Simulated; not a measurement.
# NiFe, PBE: a self-consistent calculation at fixed positions

Program: an electronic-structure code (development build), plane waves with its own PAW datasets. The cell is a known structure type with other elements put in, at an estimated volume. It was generated, and needn't be a real material.

## Input

Lengths are in Å, energies in eV and positions fractional. Keys for the starting density, mixing and convergence are left out.

```yaml
crystal:
  lattice:
    - [2.53149089, 0.0, 0.0]
    - [0.0, 2.53149089, 0.0]
    - [0.0, 0.0, 3.58006875]
  atoms:
    - { symbol: Ni, position: [0.0, 0.0, 0.0], spin: 1.45, spin_axis: [0.0, 0.0, 1.0] }
    - { symbol: Fe, position: [0.5, 0.5, 0.5], spin: 2.9, spin_axis: [0.86603, 0.0, -0.5] }
kpoints:
  mp_grid: { grid: [7, 7, 5], shift: [0.5, 0.5, 0.0] }
magnetization:
  noncollinear: true
  spin_orbit: false
scf:
  occupations: { method: methfessel_paxton, width: 0.1294 }
hamiltonian:
  pseudopotentials: { kind: paw }
  xc: pbe
basis:
  ecutwfc: 420
```

## Result

The moments were held by a constraint that the input above leaves out: spin_locking {"lock_directions": true}.

- Free energy: -10320.1279 eV per cell, -5160.0640 eV per atom (its zero depends on the PAW datasets)
- Energy extrapolated to zero smearing: -10320.1277 eV per cell
- Valence electrons: 34
- k-points at the start of the run: 30
- Spin: spinor wavefunctions
- Total spin moment of the cell: about (2.4, 0.0, -1.4) μB

Electrons near each atom are the smooth valence density's integral over a sphere (radii in Å: Ni 1.38, Fe 1.40). The spheres may overlap, only waves up to 11 Å⁻¹ are summed, and the values aren't ionic charges. The spin moments are the program's own, under a smooth weight round each atom that overlaps its neighbours', so an atom can show some of a neighbour's spin and they needn't add up to the total.

| Atom | Electrons | Spin moment (x, y, z), μB |
|---|---|---|
| Ni 1 | 17.94 | 0.05, 0.00, -0.03 |
| Fe 2 | 15.86 | 2.27, 0.00, -1.31 |

Long-wave Fourier components of the smooth valence density, as its integral over the cell times exp(-iG·r), in electrons:

| h k l | d, Å | Re | Im |
|---|---|---|---|
| 0 0 1 | 3.580 | 2.19 | 0.00 |
| 0 1 0 | 2.531 | 2.20 | 0.00 |
| 1 0 0 | 2.531 | 2.20 | 0.00 |
| 0 1 1 | 2.067 | 19.3 | 0.00 |
| 0 1 -1 | 2.067 | 19.3 | 0.00 |
| 1 0 1 | 2.067 | 19.3 | 0.00 |
| 1 0 -1 | 2.067 | 19.3 | 0.00 |
| 0 0 2 | 1.790 | 16.9 | 0.00 |
| 1 1 0 | 1.790 | 16.9 | 0.00 |
| 1 -1 0 | 1.790 | 16.9 | 0.00 |
| 1 1 1 | 1.601 | 1.93 | 0.00 |
| 1 1 -1 | 1.601 | 1.93 | 0.00 |
| 1 -1 1 | 1.601 | 1.93 | 0.00 |
| 1 -1 -1 | 1.601 | 1.93 | 0.00 |
